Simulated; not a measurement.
# Eu2Ni2N2, PBE: a self-consistent calculation at fixed positions

Program: an electronic-structure code (development build), plane waves with its own PAW datasets. The cell is a known structure type with other elements put in, then strained and with its atoms displaced. It was generated, and needn't be a real material.

## Input

Lengths are in Å, energies in eV and positions fractional. Keys for the starting density, mixing and convergence are left out.

```yaml
crystal:
  lattice:
    - [3.774131, -0.036696, -0.011558]
    - [-0.036696, 3.906482, -0.018187]
    - [-0.022625, -0.0356, 7.367673]
  atoms:
    - { symbol: Eu, position: [0.035291, 0.006878, 0.269627] }
    - { symbol: Eu, position: [0.950152, 0.013043, 0.733883] }
    - { symbol: Ni, position: [0.539252, 0.502376, 0.988812] }
    - { symbol: Ni, position: [0.493773, 0.53009, 0.491088] }
    - { symbol: "N", position: [0.044424, 0.502955, 0.9971] }
    - { symbol: "N", position: [0.555137, 0.981195, 0.501955] }
kpoints:
  mp_grid: { grid: [5, 5, 3], shift: [0.5, 0.5, 0.5] }
magnetization:
  spin_polarized: false
scf:
  occupations: { method: fermi_dirac }
  lower_state_search: "off"
hamiltonian:
  pseudopotentials: { kind: paw }
  xc: pbe
basis:
  ecutwfc: 420
```

## Result

- Free energy: -29970.9254 eV per cell, -4995.1542 eV per atom (its zero depends on the PAW datasets)
- Energy extrapolated to zero smearing: -29970.0809 eV per cell
- Valence electrons: 80
- k-points at the start of the run: 38
- Spin: not polarised

Electrons near each atom are the smooth valence density's integral over a sphere (radii in Å: Eu 1.40, Ni 1.38, N 1.02). The spheres may overlap, only waves up to 11 Å⁻¹ are summed, and the values aren't ionic charges.

| Atom | Electrons |
|---|---|
| Eu 1 | 14.70 |
| Eu 2 | 14.77 |
| Ni 3 | 17.89 |
| Ni 4 | 17.90 |
| N 5 | 4.73 |
| N 6 | 4.90 |

Long-wave Fourier components of the smooth valence density, as its integral over the cell times exp(-iG·r), in electrons:

| h k l | d, Å | Re | Im |
|---|---|---|---|
| 0 0 1 | 7.367 | -3.42 | 0.43 |
| 0 1 0 | 3.906 | -6.58 | 2.16 |
| 1 0 0 | 3.774 | -7.22 | 4.34 |
| 0 0 2 | 3.684 | 15.2 | 4.29 |
| 0 1 -1 | 3.465 | -10.7 | -2.52 |
| 0 1 1 | 3.437 | -9.59 | -2.97 |
| 1 0 -1 | 3.367 | 11.0 | 2.09 |
| 1 0 1 | 3.350 | -0.66 | 1.31 |
| 1 -1 0 | 2.740 | 36.3 | 4.07 |
| 0 1 -2 | 2.693 | -41.7 | 7.11 |
| 1 1 0 | 2.688 | 36.0 | -3.89 |
| 0 1 2 | 2.667 | -42.1 | 1.04 |
| 1 0 -2 | 2.644 | -41.4 | 4.62 |
| 1 0 2 | 2.628 | -39.8 | -0.53 |

This state isn't known to be the ground state.
